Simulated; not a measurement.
# MgTl, PBE: a self-consistent calculation at fixed positions

Program: an electronic-structure code (development build), plane waves with its own PAW datasets. The cell matches entry 1523145 of the Crystallography Open Database, at 0.994 times its volume per atom.

## Input

Lengths are in Å, energies in eV and positions fractional. Keys for the starting density, mixing and convergence are left out.

```yaml
crystal:
  lattice:
    - [3.627314, 0.0, 0.0]
    - [0.0, 3.627314, 0.0]
    - [0.0, 0.0, 3.627314]
  atoms:
    - { symbol: Mg, position: [0.0, 0.0, 0.0] }
    - { symbol: Tl, position: [0.5, 0.5, 0.5] }
kpoints:
  mp_grid: { grid: [5, 5, 5], shift: [0.0, 0.0, 0.0] }
magnetization:
  spin_polarized: false
scf:
  occupations: { method: cold, width: 0.1303 }
  lower_state_search: "off"
hamiltonian:
  pseudopotentials: { kind: paw }
  xc: pbe
basis:
  ecutwfc: 420
```

## Result

- Free energy: -13368.0053 eV per cell, -6684.0026 eV per atom (its zero depends on the PAW datasets)
- Energy extrapolated to zero smearing: -13368.0060 eV per cell
- Valence electrons: 23
- k-points at the start of the run: 10
- Spin: not polarised

Electrons near each atom are the smooth valence density's integral over a sphere (radii in Å: Mg 1.40, Tl 1.40). The spheres may overlap, only waves up to 11 Å⁻¹ are summed, and the values aren't ionic charges.

| Atom | Electrons |
|---|---|
| Mg 1 | 8.80 |
| Tl 2 | 11.39 |

Long-wave Fourier components of the smooth valence density, as its integral over the cell times exp(-iG·r), in electrons:

| h k l | d, Å | Re | Im |
|---|---|---|---|
| 0 0 1 | 3.627 | -0.66 | 0.00 |
| 0 1 0 | 3.627 | -0.66 | 0.00 |
| 1 0 0 | 3.627 | -0.66 | 0.00 |
| 0 1 1 | 2.565 | 12.2 | 0.00 |
| 0 1 -1 | 2.565 | 12.2 | 0.00 |
| 1 0 1 | 2.565 | 12.2 | 0.00 |
| 1 0 -1 | 2.565 | 12.2 | 0.00 |
| 1 1 0 | 2.565 | 12.2 | 0.00 |
| 1 -1 0 | 2.565 | 12.2 | 0.00 |
| 1 1 1 | 2.094 | 1.82 | 0.00 |
| 1 1 -1 | 2.094 | 1.82 | 0.00 |
| 1 -1 1 | 2.094 | 1.82 | 0.00 |
| 1 -1 -1 | 2.094 | 1.82 | 0.00 |
| 0 0 2 | 1.814 | 8.49 | 0.00 |

This state isn't known to be the ground state.
